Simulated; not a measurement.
# CePb3, PBE: a self-consistent calculation at fixed positions

Program: an electronic-structure code (development build), plane waves with its own PAW datasets. The cell is disordered. It was generated, and needn't be a real material.

## Input

Lengths are in Å, energies in eV and positions fractional. Keys for the starting density, mixing and convergence are left out.

```yaml
crystal:
  lattice:
    - [5.392232, 0.203174, -0.321059]
    - [0.535638, 4.727438, -1.348753]
    - [0.718274, -0.02362, 5.054288]
  atoms:
    - { symbol: Ce, position: [0.212629, 0.727824, 0.387892] }
    - { symbol: Pb, position: [0.63326, 0.137814, 0.603505] }
    - { symbol: Pb, position: [0.706531, 0.707503, 0.931943] }
    - { symbol: Pb, position: [0.005878, 0.172069, 0.013384] }
kpoints:
  mp_grid: { grid: [4, 4, 4], shift: [0.5, 0.5, 0.0] }
magnetization:
  spin_polarized: false
scf:
  occupations: { method: fermi_dirac }
  lower_state_search: "off"
hamiltonian:
  pseudopotentials: { kind: paw }
  xc: pbe
basis:
  ecutwfc: 420
```

## Result

- Free energy: -42294.5993 eV per cell, -10573.6498 eV per atom (its zero depends on the PAW datasets)
- Energy extrapolated to zero smearing: -42294.4299 eV per cell
- Valence electrons: 54
- k-points at the start of the run: 32
- Spin: not polarised

Electrons near each atom are the smooth valence density's integral over a sphere (radii in Å: Ce 1.40, Pb 1.40). The spheres may overlap, only waves up to 11 Å⁻¹ are summed, and the values aren't ionic charges.

| Atom | Electrons |
|---|---|
| Ce 1 | 9.29 |
| Pb 2 | 12.11 |
| Pb 3 | 12.14 |
| Pb 4 | 12.14 |

Long-wave Fourier components of the smooth valence density, as its integral over the cell times exp(-iG·r), in electrons:

| h k l | d, Å | Re | Im |
|---|---|---|---|
| 1 0 0 | 5.291 | 2.67 | 10.4 |
| 0 0 1 | 4.889 | 5.86 | 4.91 |
| 0 1 0 | 4.691 | 7.99 | 0.50 |
| 0 1 -1 | 3.979 | -6.22 | -2.12 |
| 1 1 0 | 3.893 | 3.26 | -1.68 |
| 1 0 1 | 3.847 | -1.14 | 0.46 |
| 1 0 -1 | 3.380 | 20.3 | 11.9 |
| 1 1 -1 | 3.268 | -4.79 | -13.3 |
| 1 -1 0 | 3.222 | -1.00 | 6.22 |
| 1 -1 1 | 3.100 | 21.1 | 8.62 |
| 0 1 1 | 2.996 | 1.11 | 3.36 |
| 1 1 1 | 2.863 | -8.52 | -21.2 |
| 2 0 0 | 2.646 | -2.87 | -11.9 |
| 2 1 0 | 2.516 | 3.78 | -15.7 |

This state isn't known to be the ground state.
